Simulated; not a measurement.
# H4PtNa2, a composed functional: a self-consistent calculation at fixed positions

Program: an electronic-structure code (development build), plane waves with its own PAW datasets. The cell matches entry 8104240 of the Crystallography Open Database, at 0.978 times its volume per atom.

## Input

Lengths are in Å, energies in eV and positions fractional. Keys for the starting density, mixing and convergence are left out.

```yaml
crystal:
  lattice:
    - [-2.61509426, 2.61509426, 3.37431517]
    - [2.61509426, -2.61509426, 3.37431517]
    - [2.61509426, 2.61509426, -3.37431517]
  atoms:
    - { symbol: H, position: [0.214, 0.214, 0.428] }
    - { symbol: H, position: [0.214, 0.786, 0.0] }
    - { symbol: H, position: [0.786, 0.786, 0.572] }
    - { symbol: H, position: [0.786, 0.214, 0.0] }
    - { symbol: Pt, position: [0.0, 0.0, 0.0] }
    - { symbol: Na, position: [0.75, 0.25, 0.5] }
    - { symbol: Na, position: [0.25, 0.75, 0.5] }
kpoints:
  mp_grid: { grid: [4, 4, 5], shift: [0.5, 0.5, 0.5] }
magnetization:
  spin_polarized: false
scf:
  occupations: { method: gaussian, width: 0.013 }
  lower_state_search: "off"
hamiltonian:
  pseudopotentials: { kind: paw }
  xc: { exchange: r2scan, correlation: pbesol }
basis:
  ecutwfc: 500
```

## Result

- Free energy: -15598.9585 eV per cell, -2228.4226 eV per atom (its zero depends on the PAW datasets)
- Energy extrapolated to zero smearing: -15598.9585 eV per cell
- Valence electrons: 40
- k-points at the start of the run: 26
- Spin: not polarised

Electrons near each atom are the smooth valence density's integral over a sphere (radii in Å: H 0.66, Pt 1.40, Na 1.40). The spheres may overlap, only waves up to 11 Å⁻¹ are summed, and the values aren't ionic charges.

| Atom | Electrons |
|---|---|
| H 1 | 0.76 |
| H 2 | 0.76 |
| H 3 | 0.76 |
| H 4 | 0.76 |
| Pt 5 | 17.61 |
| Na 6 | 8.25 |
| Na 7 | 8.25 |

Long-wave Fourier components of the smooth valence density, as its integral over the cell times exp(-iG·r), in electrons:

| h k l | d, Å | Re | Im |
|---|---|---|---|
| 0 1 0 | 4.134 | 14.5 | 0.00 |
| 0 1 -1 | 4.134 | 14.5 | 0.00 |
| 1 0 0 | 4.134 | 14.5 | 0.00 |
| 1 0 -1 | 4.134 | 14.5 | 0.00 |
| 0 0 1 | 3.698 | -1.39 | 0.00 |
| 1 -1 0 | 3.698 | -1.39 | 0.00 |
| 1 1 -1 | 3.374 | 1.25 | 0.00 |
| 1 -1 1 | 2.615 | 19.6 | 0.00 |
| 1 -1 -1 | 2.615 | 19.6 | 0.00 |
| 0 2 -1 | 2.493 | 21.2 | 0.00 |
| 1 1 0 | 2.493 | 21.2 | 0.00 |
| 1 1 -2 | 2.493 | 21.2 | 0.00 |
| 2 0 -1 | 2.493 | 21.2 | 0.00 |
| 0 1 1 | 2.210 | 7.00 | 0.00 |

This state isn't known to be the ground state.
